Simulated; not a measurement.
# RuAs, HSE06: a self-consistent calculation at fixed positions

Program: an electronic-structure code (development build), plane waves with its own PAW datasets. The cell is a known structure type with other elements put in, at an estimated volume. It was generated, and needn't be a real material.

## Input

Lengths are in Å, energies in eV and positions fractional. Keys for the starting density, mixing and convergence are left out.

```yaml
crystal:
  lattice:
    - [0.0, 2.650977, 2.650977]
    - [2.650977, 0.0, 2.650977]
    - [2.650977, 2.650977, 0.0]
  atoms:
    - { symbol: Ru, position: [0.0, 0.0, 0.0] }
    - { symbol: As, position: [0.5, 0.5, 0.5] }
kpoints:
  mp_grid: { grid: [4, 4, 4], shift: [0, 0, 0] }
magnetization:
  spin_polarized: false
scf:
  occupations: { method: fermi_dirac }
hamiltonian:
  pseudopotentials: { kind: paw }
  xc: hse06
basis:
  ecutwfc: 420
```

## Result

The hybrid ran on the mesh above. Its free energy and density were then corrected to a 6×6×6 mesh, by adding the change that a PBE run showed between the two meshes.

- Free energy: -10736.6647 eV per cell, -5368.3324 eV per atom (its zero depends on the PAW datasets)
- Valence electrons: 31
- k-points at the start of the run: 8
- Spin: not polarised

Electrons near each atom are the smooth valence density's integral over a sphere (radii in Å: Ru 1.40, As 1.40). The spheres may overlap, only waves up to 11 Å⁻¹ are summed, and the values aren't ionic charges.

| Atom | Electrons |
|---|---|
| Ru 1 | 14.98 |
| As 2 | 14.05 |

Long-wave Fourier components of the smooth valence density, as its integral over the cell times exp(-iG·r), in electrons:

| h k l | d, Å | Re | Im |
|---|---|---|---|
| 0 0 1 | 3.061 | -0.27 | 0.00 |
| 0 1 0 | 3.061 | -0.27 | 0.00 |
| 1 0 0 | 3.061 | -0.27 | 0.00 |
| 1 1 1 | 3.061 | -0.27 | 0.00 |
| 0 1 1 | 2.651 | 17.6 | 0.00 |
| 1 0 1 | 2.651 | 17.6 | 0.00 |
| 1 1 0 | 2.651 | 17.6 | 0.00 |
| 0 1 -1 | 1.875 | 11.9 | 0.00 |
| 1 0 -1 | 1.875 | 11.9 | 0.00 |
| 1 1 2 | 1.875 | 11.9 | 0.00 |
| 1 2 1 | 1.875 | 11.9 | 0.00 |
| 1 -1 0 | 1.875 | 11.9 | 0.00 |
| 2 1 1 | 1.875 | 11.9 | 0.00 |
| 0 1 2 | 1.599 | -1.87 | 0.00 |

This state isn't known to be the ground state.
